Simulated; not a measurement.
# La2C2N4Br2, PBE: a self-consistent calculation at fixed positions

Program: an electronic-structure code (development build), plane waves with its own PAW datasets. The cell is a known structure type with other elements put in, then strained and with its atoms displaced. It was generated, and needn't be a real material.

## Input

Lengths are in Å, energies in eV and positions fractional. Keys for the starting density, mixing and convergence are left out.

```yaml
crystal:
  lattice:
    - [5.413476, 0.003367, 0.002501]
    - [0.002546, 4.10382, -0.022665]
    - [-1.425685, -0.042571, 7.754901]
  atoms:
    - { symbol: La, position: [0.822238, 0.255749, 0.262499] }
    - { symbol: La, position: [0.174958, 0.767384, 0.739298] }
    - { symbol: C, position: [0.660381, 0.235573, 0.635601] }
    - { symbol: C, position: [0.343099, 0.756075, 0.354188] }
    - { symbol: "N", position: [0.564677, 0.751201, 0.33431] }
    - { symbol: "N", position: [0.433393, 0.252987, 0.657487] }
    - { symbol: Br, position: [0.754993, 0.758418, 0.956959] }
    - { symbol: Br, position: [0.261185, 0.239182, 0.040312] }
    - { symbol: "N", position: [0.130044, 0.749393, 0.386524] }
    - { symbol: "N", position: [0.875314, 0.242602, 0.619404] }
kpoints:
  mp_grid: { grid: [4, 5, 3], shift: [0.5, 0.5, 0.5] }
magnetization:
  spin_polarized: false
scf:
  occupations: { method: fermi_dirac }
  lower_state_search: "off"
hamiltonian:
  pseudopotentials: { kind: paw }
  xc: pbe
basis:
  ecutwfc: 420
```

## Result

- Free energy: -20115.1781 eV per cell, -2011.5178 eV per atom (its zero depends on the PAW datasets)
- Energy extrapolated to zero smearing: -20115.1781 eV per cell
- Valence electrons: 64
- k-points at the start of the run: 30
- Spin: not polarised

Electrons near each atom are the smooth valence density's integral over a sphere (radii in Å: La 1.40, C 1.06, N 1.02, Br 1.40). The spheres may overlap, only waves up to 11 Å⁻¹ are summed, and the values aren't ionic charges.

| Atom | Electrons |
|---|---|
| La 1 | 8.08 |
| La 2 | 8.09 |
| C 3 | 5.22 |
| C 4 | 5.22 |
| N 5 | 5.30 |
| N 6 | 5.21 |
| Br 7 | 6.17 |
| Br 8 | 6.17 |
| N 9 | 5.33 |
| N 10 | 5.41 |

Long-wave Fourier components of the smooth valence density, as its integral over the cell times exp(-iG·r), in electrons:

| h k l | d, Å | Re | Im |
|---|---|---|---|
| 0 0 1 | 7.755 | -6.15 | -0.02 |
| 1 0 0 | 5.325 | 1.02 | -0.07 |
| 1 0 -1 | 4.813 | -3.59 | -0.58 |
| 0 1 0 | 4.104 | 1.47 | -0.01 |
| 1 0 1 | 4.061 | 4.76 | 0.62 |
| 0 0 2 | 3.878 | -7.75 | -0.04 |
| 0 1 -1 | 3.644 | -3.46 | -0.66 |
| 0 1 1 | 3.611 | 3.75 | 1.14 |
| 1 0 -2 | 3.444 | -2.00 | -0.43 |
| 1 -1 0 | 3.252 | -7.50 | -0.62 |
| 1 1 0 | 3.249 | 7.79 | -0.12 |
| 1 1 -1 | 3.132 | -3.26 | -0.30 |
| 1 -1 -1 | 3.113 | 3.33 | -0.90 |
| 1 0 2 | 2.896 | 2.30 | 0.02 |

This state isn't known to be the ground state.
